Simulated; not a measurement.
# Nd2Bi4Cu2Ru, a composed functional: a self-consistent calculation at fixed positions

Program: an electronic-structure code (development build), plane waves with its own PAW datasets. The cell is a crystal's, with a point defect. It was generated, and needn't be a real material.

## Input

Lengths are in Å, energies in eV and positions fractional. Keys for the starting density, mixing and convergence are left out.

```yaml
crystal:
  lattice:
    - [4.270023, -0.145323, -0.006722]
    - [-0.145323, 4.499571, -0.052279]
    - [-0.015775, -0.122698, 10.173059]
  atoms:
    - { symbol: Nd, position: [0.246934, 0.28827, 0.261769] }
    - { symbol: Nd, position: [0.738817, 0.789301, 0.740333] }
    - { symbol: Bi, position: [0.247639, 0.244592, 0.661559] }
    - { symbol: Bi, position: [0.768863, 0.745908, 0.34636] }
    - { symbol: Bi, position: [0.7646, 0.249964, 0.494525] }
    - { symbol: Bi, position: [0.221273, 0.725844, 0.49717] }
    - { symbol: Cu, position: [0.716866, 0.235144, 0.016398] }
    - { symbol: Cu, position: [0.228155, 0.73536, 0.004817] }
    - { symbol: Ru, position: [0.12742, 0.316823, 0.880371] }
kpoints:
  mp_grid: { grid: [4, 4, 2], shift: [0.0, 0.5, 0.0] }
magnetization:
  spin_polarized: false
scf:
  occupations: { method: fermi_dirac, width: 0.0665 }
  lower_state_search: "off"
hamiltonian:
  pseudopotentials: { kind: paw }
  xc: { exchange: { rpbe: 0.2, slater: 0.8 }, correlation: lda }
basis:
  ecutwfc: 420
```

## Result

- Free energy: -82009.3339 eV per cell, -9112.1482 eV per atom (its zero depends on the PAW datasets)
- Energy extrapolated to zero smearing: -82008.9973 eV per cell
- Valence electrons: 142
- k-points at the start of the run: 16
- Spin: not polarised

Electrons near each atom are the smooth valence density's integral over a sphere (radii in Å: Nd 1.40, Bi 1.40, Cu 1.40, Ru 1.40). The spheres may overlap, only waves up to 11 Å⁻¹ are summed, and the values aren't ionic charges.

| Atom | Electrons |
|---|---|
| Nd 1 | 11.71 |
| Nd 2 | 11.67 |
| Bi 3 | 13.59 |
| Bi 4 | 13.44 |
| Bi 5 | 13.48 |
| Bi 6 | 13.52 |
| Cu 7 | 18.47 |
| Cu 8 | 18.44 |
| Ru 9 | 15.44 |

Long-wave Fourier components of the smooth valence density, as its integral over the cell times exp(-iG·r), in electrons:

| h k l | d, Å | Re | Im |
|---|---|---|---|
| 0 0 1 | 10.171 | 2.93 | 7.63 |
| 0 0 2 | 5.085 | 28.3 | 10.8 |
| 0 1 0 | 4.491 | -6.70 | -11.7 |
| 1 0 0 | 4.263 | 11.3 | -9.00 |
| 0 1 -1 | 4.145 | -8.18 | -9.64 |
| 0 1 1 | 4.073 | 4.08 | -6.68 |
| 1 0 -1 | 3.938 | -5.07 | -11.0 |
| 1 0 1 | 3.926 | 8.03 | -2.54 |
| 0 1 -2 | 3.407 | 4.59 | 6.10 |
| 0 0 3 | 3.390 | 26.0 | -0.60 |
| 0 1 2 | 3.327 | -7.90 | -5.23 |
| 1 0 -2 | 3.274 | 6.02 | -8.91 |
| 1 0 2 | 3.260 | -2.58 | 8.72 |
| 1 -1 0 | 3.200 | -12.5 | 10.4 |

This state isn't known to be the ground state.
